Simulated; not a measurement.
# SrCuCl3, a composed functional: a self-consistent calculation at fixed positions

Program: an electronic-structure code (development build), plane waves with its own PAW datasets. The cell is a known structure type with other elements put in, at an estimated volume. It was generated, and needn't be a real material.

## Input

Lengths are in Å, energies in eV and positions fractional. Keys for the starting density, mixing and convergence are left out.

```yaml
crystal:
  lattice:
    - [4.69680504, 0.0, 0.0]
    - [0.0, 4.69680504, 0.0]
    - [0.0, 0.0, 4.69680504]
  atoms:
    - { symbol: Sr, position: [0.5, 0.5, 0.5] }
    - { symbol: Cu, position: [0.0, 0.0, 0.0], spin: 1.0 }
    - { symbol: Cl, position: [0.5, 0.0, 0.0] }
    - { symbol: Cl, position: [0.0, 0.5, 0.0] }
    - { symbol: Cl, position: [0.0, 0.0, 0.5] }
kpoints:
  mp_grid: { grid: [2, 2, 2], shift: [0, 0, 0] }
magnetization:
  spin_polarized: true
scf:
  occupations: { method: fermi_dirac }
hamiltonian:
  pseudopotentials: { kind: paw }
  xc:
    exchange: pbe
    correlation: pbe
    exx: { coeff: 0.17, omega: 0.178 }
basis:
  ecutwfc: 420
```

## Result

The hybrid ran on the mesh above. Its free energy and density were then corrected to a 4×4×4 mesh, by adding the change that a PBE run showed between the two meshes.

- Free energy: -13417.5667 eV per cell, -2683.5133 eV per atom (its zero depends on the PAW datasets)
- Valence electrons: 50
- k-points at the start of the run: 4
- Spin: collinear, with every site's spin moment under 0.01 μB

Electrons near each atom are the smooth valence density's integral over a sphere (radii in Å: Sr 1.40, Cu 1.40, Cl 1.28). The spheres may overlap, only waves up to 11 Å⁻¹ are summed, and the values aren't ionic charges.

| Atom | Electrons |
|---|---|
| Sr 1 | 7.85 |
| Cu 2 | 18.88 |
| Cl 3 | 6.35 |
| Cl 4 | 6.35 |
| Cl 5 | 6.35 |

Long-wave Fourier components of the smooth valence density, as its integral over the cell times exp(-iG·r), in electrons:

| h k l | d, Å | Re | Im |
|---|---|---|---|
| 0 0 1 | 4.697 | 15.6 | 0.00 |
| 0 1 0 | 4.697 | 15.6 | 0.00 |
| 1 0 0 | 4.697 | 15.6 | 0.00 |
| 0 1 1 | 3.321 | 16.3 | 0.00 |
| 0 1 -1 | 3.321 | 16.3 | 0.00 |
| 1 0 1 | 3.321 | 16.3 | 0.00 |
| 1 0 -1 | 3.321 | 16.3 | 0.00 |
| 1 1 0 | 3.321 | 16.3 | 0.00 |
| 1 -1 0 | 3.321 | 16.3 | 0.00 |
| 1 1 1 | 2.712 | 0.84 | 0.00 |
| 1 1 -1 | 2.712 | 0.84 | 0.00 |
| 1 -1 1 | 2.712 | 0.84 | 0.00 |
| 1 -1 -1 | 2.712 | 0.84 | 0.00 |
| 0 0 2 | 2.348 | 22.8 | 0.00 |

This state isn't known to be the ground state.
